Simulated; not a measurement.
# Ti2O4, a composed functional: a self-consistent calculation at fixed positions

Program: an electronic-structure code (development build), plane waves with its own PAW datasets. The cell is strained, with displaced atoms. It was generated, and needn't be a real material.

## Input

Lengths are in Å, energies in eV and positions fractional. Keys for the starting density, mixing and convergence are left out.

```yaml
crystal:
  lattice:
    - [-1.89195254, 1.82043409, 4.55524319]
    - [1.85627383, -2.02081052, 4.62070664]
    - [1.89602223, 2.02488022, -4.63488808]
  atoms:
    - { symbol: Ti, position: [0.00386902, 0.99848742, 0.99643284], spin: 1.0 }
    - { symbol: Ti, position: [0.75414882, 0.25009757, 0.50436124], spin: 1.0 }
    - { symbol: O, position: [0.16752378, 0.17916595, 0.99676222] }
    - { symbol: O, position: [0.92588077, 0.43084375, 0.50146278] }
    - { symbol: O, position: [0.57493356, 0.07361897, 0.50170986] }
    - { symbol: O, position: [0.81455266, 0.81917572, 0.99088548] }
kpoints:
  mp_grid: { grid: [3, 3, 4], shift: [0, 0, 0] }
magnetization:
  spin_polarized: true
scf:
  occupations: { method: fermi_dirac }
hamiltonian:
  pseudopotentials: { kind: paw }
  xc:
    exchange: pbe
    correlation: pbe
    exx: [{ coeff: 0.154, omega: 1.014 }, { coeff: 0.045 }]
total_charge: 1
basis:
  ecutwfc: 420
```

## Result

The hybrid ran on the mesh above. Its free energy and density were then corrected to a 5×5×7 mesh, by adding the change that a PBE run showed between the two meshes.

- Free energy: -7277.4617 eV per cell, -1212.9103 eV per atom (its zero depends on the PAW datasets)
- Valence electrons: 47
- k-points at the start of the run: 19
- Spin: collinear, with every site's spin moment under 0.01 μB

Electrons near each atom are the smooth valence density's integral over a sphere (radii in Å: Ti 1.40, O 0.95). The spheres may overlap, only waves up to 11 Å⁻¹ are summed, and the values aren't ionic charges.

| Atom | Electrons |
|---|---|
| Ti 1 | 13.44 |
| Ti 2 | 13.38 |
| O 3 | 5.93 |
| O 4 | 5.89 |
| O 5 | 5.88 |
| O 6 | 5.86 |

Long-wave Fourier components of the smooth valence density, as its integral over the cell times exp(-iG·r), in electrons:

| h k l | d, Å | Re | Im |
|---|---|---|---|
| 1 1 -1 | 4.585 | 0.04 | -0.53 |
| 0 1 -1 | 3.599 | 12.2 | 12.1 |
| 1 0 0 | 3.491 | 12.4 | 12.3 |
| 1 0 -1 | 3.482 | 12.4 | -12.5 |
| 0 1 0 | 3.463 | 11.9 | -11.9 |
| 0 0 1 | 2.687 | 0.00 | 0.72 |
| 1 -1 0 | 2.682 | -0.01 | 0.25 |
| 1 2 -2 | 2.443 | -1.33 | 1.33 |
| 2 1 -2 | 2.379 | -1.61 | -2.36 |
| 1 2 -1 | 2.361 | -1.67 | -1.89 |
| 1 1 -2 | 2.355 | 2.78 | -0.13 |
| 2 1 -1 | 2.344 | -1.60 | 0.61 |
| 0 2 -1 | 2.340 | 2.42 | 0.35 |
| 2 2 -2 | 2.292 | 7.11 | -0.45 |

This state isn't known to be the ground state.
